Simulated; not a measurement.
# COH2, a composed functional: a self-consistent calculation at fixed positions

Program: an electronic-structure code (development build), plane waves with its own PAW datasets. The system is an isolated atom, molecule or cluster in a periodic box.

## Input

Lengths are in Å, energies in eV and positions fractional. Keys for the starting density, mixing and convergence are left out.

```yaml
crystal:
  lattice:
    - [11.703391, 0.0, 0.0]
    - [0.0, 11.745874, 0.0]
    - [0.0, 0.0, 11.474037]
  atoms:
    - { symbol: C, position: [0.519310418, 0.491348808, 0.477645331] }
    - { symbol: O, position: [0.555202817, 0.433905633, 0.555814488] }
    - { symbol: H, position: [0.564519306, 0.566094367, 0.452880852] }
    - { symbol: H, position: [0.435480694, 0.467787243, 0.444185512] }
kpoints:
  mp_grid: { grid: [1, 1, 1], shift: [0, 0, 0] }
magnetization:
  spin_polarized: false
scf:
  occupations: { method: fixed }
hamiltonian:
  pseudopotentials: { kind: paw }
  xc: { exchange: pbe, correlation: pbe, exx: { coeff: 0.367 } }
basis:
  ecutwfc: 420
```

## Result

- Free energy: -848.7203 eV per cell, -212.1801 eV per atom (its zero depends on the PAW datasets)
- Valence electrons: 12
- k-points at the start of the run: 1
- Spin: not polarised

Electrons near each atom are the smooth valence density's integral over a sphere (radii in Å: C 1.06, O 0.95, H 0.66). The spheres may overlap, only waves up to 11 Å⁻¹ are summed, and the values aren't ionic charges.

| Atom | Electrons |
|---|---|
| C 1 | 5.15 |
| O 2 | 5.97 |
| H 3 | 0.92 |
| H 4 | 0.89 |

Long-wave Fourier components of the smooth valence density, as its integral over the cell times exp(-iG·r), in electrons:

| h k l | d, Å | Re | Im |
|---|---|---|---|
| 0 1 0 | 11.746 | -11.0 | -2.52 |
| 1 0 0 | 11.703 | -11.1 | 2.55 |
| 0 0 1 | 11.474 | -11.1 | 1.05 |
| 1 1 0 | 8.290 | 10.9 | 0.04 |
| 1 -1 0 | 8.290 | 9.57 | -4.60 |
| 0 1 1 | 8.208 | 11.1 | 1.43 |
| 0 1 -1 | 8.208 | 9.36 | 3.18 |
| 1 0 1 | 8.193 | 9.63 | -3.29 |
| 1 0 -1 | 8.193 | 11.0 | -1.41 |
| 1 1 1 | 6.720 | -10.3 | 1.11 |
| 1 1 -1 | 6.720 | -9.90 | -1.14 |
| 1 -1 1 | 6.720 | -7.49 | 4.68 |
| 1 -1 -1 | 6.720 | -10.3 | 3.79 |
| 0 2 0 | 5.873 | 8.47 | 4.31 |

This state isn't known to be the ground state.
